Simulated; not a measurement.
# ErSePd2, r2SCAN: a self-consistent calculation at fixed positions

Program: an electronic-structure code (development build), plane waves with its own PAW datasets. The cell is a known structure type with other elements put in, then strained and with its atoms displaced. It was generated, and needn't be a real material.

## Input

Lengths are in Å, energies in eV and positions fractional. Keys for the starting density, mixing and convergence are left out.

```yaml
crystal:
  lattice:
    - [-0.055215, 3.247682, 3.355824]
    - [3.40205, -0.131468, 3.432077]
    - [3.38746, 3.309346, -0.116879]
  atoms:
    - { symbol: Er, position: [0.985221, 0.041812, 0.984049] }
    - { symbol: Se, position: [0.531771, 0.507052, 0.48185] }
    - { symbol: Pd, position: [0.247166, 0.253725, 0.26042] }
    - { symbol: Pd, position: [0.780193, 0.758106, 0.74704] }
kpoints:
  mp_grid: { grid: [5, 5, 5], shift: [0.5, 0.0, 0.5] }
magnetization:
  spin_polarized: false
scf:
  occupations: { method: fermi_dirac }
  lower_state_search: standard
hamiltonian:
  pseudopotentials: { kind: paw }
  xc: r2scan
basis:
  ecutwfc: 500
```

## Result

- Free energy: -31549.0230 eV per cell, -7887.2558 eV per atom (its zero depends on the PAW datasets)
- Energy extrapolated to zero smearing: -31548.8265 eV per cell
- Valence electrons: 74
- k-points at the start of the run: 63
- Spin: not polarised

Electrons near each atom are the smooth valence density's integral over a sphere (radii in Å: Er 1.40, Se 1.40, Pd 1.40). The spheres may overlap, only waves up to 11 Å⁻¹ are summed, and the values aren't ionic charges.

| Atom | Electrons |
|---|---|
| Er 1 | 20.03 |
| Se 2 | 14.94 |
| Pd 3 | 17.25 |
| Pd 4 | 17.24 |

Long-wave Fourier components of the smooth valence density, as its integral over the cell times exp(-iG·r), in electrons:

| h k l | d, Å | Re | Im |
|---|---|---|---|
| 0 1 0 | 4.018 | 4.11 | -3.88 |
| 0 0 1 | 3.993 | 3.10 | 0.29 |
| 1 0 0 | 3.898 | 7.27 | 3.80 |
| 1 1 1 | 3.814 | 2.17 | 0.76 |
| 1 1 0 | 3.448 | 1.52 | -2.37 |
| 0 1 1 | 3.422 | 1.54 | -0.17 |
| 1 0 1 | 3.340 | 1.62 | 4.78 |
| 0 1 -1 | 2.470 | 40.6 | -6.22 |
| 1 0 -1 | 2.444 | 40.5 | -4.15 |
| 1 -1 0 | 2.416 | 39.8 | 1.97 |
| 1 2 1 | 2.413 | 39.5 | -9.10 |
| 1 1 2 | 2.365 | 39.5 | -2.94 |
| 2 1 1 | 2.333 | 38.0 | -6.77 |
| 1 1 -1 | 2.109 | 5.40 | -0.29 |

This state isn't known to be the ground state.
